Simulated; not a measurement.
# Re2Ga2Si2, r2SCAN: a self-consistent calculation at fixed positions

Program: an electronic-structure code (development build), plane waves with its own PAW datasets. The cell is strained, with displaced atoms. It was generated, and needn't be a real material.

## Input

Lengths are in Å, energies in eV and positions fractional. Keys for the starting density, mixing and convergence are left out.

```yaml
crystal:
  lattice:
    - [3.252834, -0.001205, 0.013512]
    - [-0.001205, 3.231945, 0.012995]
    - [0.03407, 0.032767, 8.194192]
  atoms:
    - { symbol: Re, position: [0.807245, 0.756167, 0.737841] }
    - { symbol: Re, position: [0.283051, 0.349566, 0.278938] }
    - { symbol: Ga, position: [0.246835, 0.202561, 0.875265] }
    - { symbol: Ga, position: [0.811039, 0.750626, 0.030342] }
    - { symbol: Si, position: [0.75369, 0.755584, 0.39551] }
    - { symbol: Si, position: [0.192682, 0.199304, 0.613057] }
kpoints:
  mp_grid: { grid: [6, 6, 3], shift: [0.0, 0.0, 0.0] }
magnetization:
  spin_polarized: false
scf:
  occupations: { method: gaussian, width: 0.0185 }
  lower_state_search: "off"
hamiltonian:
  pseudopotentials: { kind: paw }
  xc: r2scan
basis:
  ecutwfc: 500
```

## Result

- Free energy: -30617.7191 eV per cell, -5102.9532 eV per atom (its zero depends on the PAW datasets)
- Energy extrapolated to zero smearing: -30617.7190 eV per cell
- Valence electrons: 64
- k-points at the start of the run: 56
- Spin: not polarised

Electrons near each atom are the smooth valence density's integral over a sphere (radii in Å: Re 1.40, Ga 1.40, Si 1.40). The spheres may overlap, only waves up to 11 Å⁻¹ are summed, and the values aren't ionic charges.

| Atom | Electrons |
|---|---|
| Re 1 | 14.33 |
| Re 2 | 13.79 |
| Ga 3 | 12.99 |
| Ga 4 | 12.33 |
| Si 5 | 3.94 |
| Si 6 | 4.27 |

Long-wave Fourier components of the smooth valence density, as its integral over the cell times exp(-iG·r), in electrons:

| h k l | d, Å | Re | Im |
|---|---|---|---|
| 0 0 1 | 8.194 | 11.9 | 6.60 |
| 0 0 2 | 4.097 | -10.0 | 8.80 |
| 1 0 0 | 3.253 | 5.68 | -0.98 |
| 0 1 0 | 3.232 | -1.64 | 2.26 |
| 1 0 1 | 3.032 | -3.25 | 7.17 |
| 0 1 1 | 3.015 | -3.19 | 10.6 |
| 1 0 -1 | 3.015 | 9.70 | -1.84 |
| 0 1 -1 | 2.998 | 8.21 | -4.02 |
| 0 0 3 | 2.731 | 7.51 | 0.49 |
| 1 0 2 | 2.558 | 15.1 | 4.89 |
| 0 1 2 | 2.547 | 16.3 | 6.76 |
| 1 0 -2 | 2.537 | -11.6 | 9.06 |
| 0 1 -2 | 2.528 | -9.37 | 5.31 |
| 1 -1 0 | 2.293 | 25.9 | -4.46 |

This state isn't known to be the ground state.
